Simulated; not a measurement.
# La2Al2O6, a composed functional: a self-consistent calculation at fixed positions

Program: an electronic-structure code (development build), plane waves with its own PAW datasets. The cell is a crystal's, with a point defect. It was generated, and needn't be a real material.

## Input

Lengths are in Å, energies in eV and positions fractional. Keys for the starting density, mixing and convergence are left out.

```yaml
crystal:
  lattice:
    - [2.743052, 1.548321, 4.526724]
    - [-2.654127, 1.565118, 4.466133]
    - [0.059009, -3.102432, 4.492524]
  atoms:
    - { symbol: La, position: [0.253217, 0.244809, 0.256197] }
    - { symbol: La, position: [0.750088, 0.754135, 0.745652] }
    - { symbol: Al, position: [0.990769, 0.00258, 0.001424] }
    - { symbol: O, position: [0.500804, 0.50474, 0.490159] }
    - { symbol: O, position: [0.77966, 0.723118, 0.246145] }
    - { symbol: O, position: [0.256943, 0.777637, 0.712376] }
    - { symbol: O, position: [0.728095, 0.248421, 0.768538] }
    - { symbol: O, position: [0.226193, 0.276415, 0.743264] }
    - { symbol: O, position: [0.743768, 0.22597, 0.283503] }
    - { symbol: Al, position: [0.274055, 0.752406, 0.225632] }
kpoints:
  mp_grid: { grid: [4, 4, 4], shift: [0.0, 0.5, 0.5] }
magnetization:
  spin_polarized: false
scf:
  occupations: { method: gaussian, width: 0.1594 }
  lower_state_search: "off"
hamiltonian:
  pseudopotentials: { kind: paw }
  xc:
    exchange: { pbe: { weight: 1.0, kappa: 0.911, mu: 0.1899 } }
    correlation: pbesol
basis:
  ecutwfc: 420
```

## Result

- Free energy: -16932.6704 eV per cell, -1693.2670 eV per atom (its zero depends on the PAW datasets)
- Energy extrapolated to zero smearing: -16932.6414 eV per cell
- Valence electrons: 64
- k-points at the start of the run: 32
- Spin: not polarised

Electrons near each atom are the smooth valence density's integral over a sphere (radii in Å: La 1.40, Al 1.40, O 0.95). The spheres may overlap, only waves up to 11 Å⁻¹ are summed, and the values aren't ionic charges.

| Atom | Electrons |
|---|---|
| La 1 | 8.32 |
| La 2 | 8.32 |
| Al 3 | 3.82 |
| O 4 | 5.41 |
| O 5 | 5.63 |
| O 6 | 5.61 |
| O 7 | 5.66 |
| O 8 | 5.62 |
| O 9 | 5.62 |
| Al 10 | 3.04 |

Long-wave Fourier components of the smooth valence density, as its integral over the cell times exp(-iG·r), in electrons:

| h k l | d, Å | Re | Im |
|---|---|---|---|
| 1 1 1 | 4.494 | -3.77 | 3.85 |
| 1 0 0 | 4.429 | -3.42 | 3.96 |
| 0 0 1 | 4.401 | -5.70 | 3.57 |
| 0 1 0 | 4.398 | -3.27 | -3.82 |
| 1 0 1 | 3.879 | 8.08 | 0.51 |
| 1 1 0 | 3.836 | 0.44 | 0.57 |
| 0 1 1 | 3.796 | 0.70 | 0.09 |
| 2 1 1 | 2.757 | 6.71 | -0.77 |
| 1 1 2 | 2.729 | 6.70 | 0.76 |
| 1 2 1 | 2.712 | -0.91 | 0.05 |
| 0 1 -1 | 2.699 | 5.75 | -0.62 |
| 1 -1 0 | 2.698 | 5.91 | -0.76 |
| 1 0 -1 | 2.685 | -0.98 | 1.23 |
| 2 1 2 | 2.356 | -3.71 | -3.94 |

This state isn't known to be the ground state.
